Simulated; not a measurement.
# F6CrHg, r2SCAN +U: a self-consistent calculation at fixed positions

Program: an electronic-structure code (development build), plane waves with its own PAW datasets. The cell is strained, with displaced atoms. It was generated, and needn't be a real material.

## Input

Lengths are in Å, energies in eV and positions fractional. Keys for the starting density, mixing and convergence are left out.

```yaml
crystal:
  lattice:
    - [5.102219, -0.005116, 0.061282]
    - [-2.555541, 4.395442, -0.014762]
    - [0.059778, -2.911585, 4.736918]
  atoms:
    - { symbol: F, position: [0.241065, 0.861549, 0.787547] }
    - { symbol: F, position: [0.930565, 0.170836, 0.787656] }
    - { symbol: F, position: [0.616363, 0.541792, 0.779228] }
    - { symbol: F, position: [0.76543, 0.139075, 0.208659] }
    - { symbol: F, position: [0.072751, 0.81928, 0.209612] }
    - { symbol: F, position: [0.38187, 0.455142, 0.219126] }
    - { symbol: Cr, position: [0.993475, 0.99442, 0.005932] }
    - { symbol: Hg, position: [0.501663, 0.003446, 0.497469] }
kpoints:
  mp_grid: { grid: [4, 5, 4], shift: [0.0, 0.0, 0.5] }
magnetization:
  spin_polarized: false
scf:
  occupations: { method: gaussian, width: 0.1184 }
  lower_state_search: "off"
hamiltonian:
  pseudopotentials: { kind: paw }
  xc: r2scan
  hubbard:
    projectors: all-electron-ortho-atomic
    sites: [{ species: Cr, l: d, u_eff: 6.69 }]
basis:
  ecutwfc: 500
```

## Result

- Free energy: -22062.6248 eV per cell, -2757.8281 eV per atom (its zero depends on the PAW datasets)
- Energy extrapolated to zero smearing: -22062.6248 eV per cell
- Valence electrons: 76
- k-points at the start of the run: 40
- Spin: not polarised

Electrons near each atom are the smooth valence density's integral over a sphere (radii in Å: F 0.96, Cr 1.40, Hg 1.40). The spheres may overlap, only waves up to 11 Å⁻¹ are summed, and the values aren't ionic charges.

| Atom | Electrons |
|---|---|
| F 1 | 6.73 |
| F 2 | 6.72 |
| F 3 | 6.74 |
| F 4 | 6.75 |
| F 5 | 6.73 |
| F 6 | 6.73 |
| Cr 7 | 14.39 |
| Hg 8 | 18.43 |

Eigenvalues of the Hubbard occupation matrices (for one spin):

- Cr 7 3d: 0.15 0.16 0.29 0.34 0.98

Long-wave Fourier components of the smooth valence density, as its integral over the cell times exp(-iG·r), in electrons:

| h k l | d, Å | Re | Im |
|---|---|---|---|
| 0 0 1 | 4.746 | 3.76 | -0.55 |
| 1 0 0 | 4.239 | -1.69 | 0.38 |
| 1 -1 0 | 4.197 | -2.00 | 0.00 |
| 0 1 -1 | 4.189 | -1.88 | 0.94 |
| 1 -1 1 | 3.782 | 26.4 | 0.40 |
| 0 1 0 | 3.751 | 26.0 | 0.09 |
| 1 0 -1 | 3.707 | 27.0 | 0.61 |
| 1 0 1 | 2.803 | 20.1 | -0.07 |
| 0 1 -2 | 2.756 | 19.7 | 0.22 |
| 1 -1 -1 | 2.748 | 18.5 | 0.12 |
| 2 -1 0 | 2.551 | 3.90 | 0.91 |
| 1 -2 1 | 2.542 | 5.28 | 0.46 |
| 1 1 -1 | 2.537 | 3.95 | 0.39 |
| 1 -1 2 | 2.412 | -4.44 | -0.85 |

This state isn't known to be the ground state.
